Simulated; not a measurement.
# Se8Sr4Ge2, a composed functional: a self-consistent calculation at fixed positions

Program: an electronic-structure code (development build), plane waves with its own PAW datasets. The cell is strained, with displaced atoms. It was generated, and needn't be a real material.

## Input

Lengths are in Å, energies in eV and positions fractional. Keys for the starting density, mixing and convergence are left out.

```yaml
crystal:
  lattice:
    - [-10.549764, -0.053052, 0.023996]
    - [-0.03584, -5.336516, 3.517171]
    - [0.018548, 5.314898, 3.486416]
  atoms:
    - { symbol: Se, position: [0.437884, 0.136369, 0.584475] }
    - { symbol: Se, position: [0.563773, 0.545952, 0.131793] }
    - { symbol: Se, position: [0.069248, 0.148468, 0.556314] }
    - { symbol: Se, position: [0.94051, 0.573684, 0.147243] }
    - { symbol: Sr, position: [0.742592, 0.36694, 0.747008] }
    - { symbol: Sr, position: [0.250197, 0.748349, 0.379984] }
    - { symbol: Se, position: [0.752034, 0.824667, 0.706333] }
    - { symbol: Se, position: [0.273478, 0.688333, 0.834724] }
    - { symbol: Ge, position: [0.739581, 0.744679, 0.311991] }
    - { symbol: Ge, position: [0.223419, 0.340583, 0.773538] }
    - { symbol: Se, position: [0.730623, 0.09535, 0.244402] }
    - { symbol: Se, position: [0.247455, 0.274405, 0.087743] }
    - { symbol: Sr, position: [0.00989, 0.019653, 0.00932] }
    - { symbol: Sr, position: [0.484409, 0.006672, 0.01109] }
kpoints:
  mp_grid: { grid: [2, 3, 3], shift: [0.0, 0.0, 0.0] }
magnetization:
  spin_polarized: false
scf:
  occupations: { method: fermi_dirac }
  lower_state_search: "off"
hamiltonian:
  pseudopotentials: { kind: paw }
  xc: { exchange: { b88: 0.14, rpbe: 0.86 }, correlation: lyp }
basis:
  ecutwfc: 420
```

## Result

- Free energy: -66629.1698 eV per cell, -4759.2264 eV per atom (its zero depends on the PAW datasets)
- Energy extrapolated to zero smearing: -66629.1698 eV per cell
- Valence electrons: 196
- k-points at the start of the run: 10
- Spin: not polarised

Electrons near each atom are the smooth valence density's integral over a sphere (radii in Å: Se 1.40, Sr 1.40, Ge 1.40). The spheres may overlap, only waves up to 11 Å⁻¹ are summed, and the values aren't ionic charges.

| Atom | Electrons |
|---|---|
| Se 1 | 15.06 |
| Se 2 | 15.15 |
| Se 3 | 15.25 |
| Se 4 | 15.08 |
| Sr 5 | 8.03 |
| Sr 6 | 8.06 |
| Se 7 | 15.13 |
| Se 8 | 15.31 |
| Ge 9 | 13.15 |
| Ge 10 | 13.57 |
| Se 11 | 15.15 |
| Se 12 | 15.36 |
| Sr 13 | 7.98 |
| Sr 14 | 8.04 |

Long-wave Fourier components of the smooth valence density, as the integral over the cell of the density times exp(-iG·r), in electrons:

| h k l | d, Å | Re | Im |
|---|---|---|---|
| 1 0 0 | 10.549 | -2.97 | -1.91 |
| 0 1 0 | 5.868 | 5.14 | -5.50 |
| 0 0 1 | 5.836 | 15.3 | -3.31 |
| 0 1 -1 | 5.325 | -34.7 | -1.95 |
| 2 0 0 | 5.275 | -39.3 | -6.36 |
| 1 1 0 | 5.149 | -29.3 | 6.28 |
| 1 0 -1 | 5.110 | -30.1 | -6.88 |
| 1 -1 0 | 5.107 | 25.8 | 10.3 |
| 1 0 1 | 5.103 | 26.3 | -8.26 |
| 1 1 -1 | 4.774 | 4.09 | 4.24 |
| 1 -1 1 | 4.735 | -7.59 | 3.30 |
| 2 1 0 | 3.941 | -3.84 | -14.3 |
| 2 0 -1 | 3.916 | 6.02 | 15.2 |
| 2 0 1 | 3.910 | -3.89 | -10.9 |

This state isn't known to be the ground state.
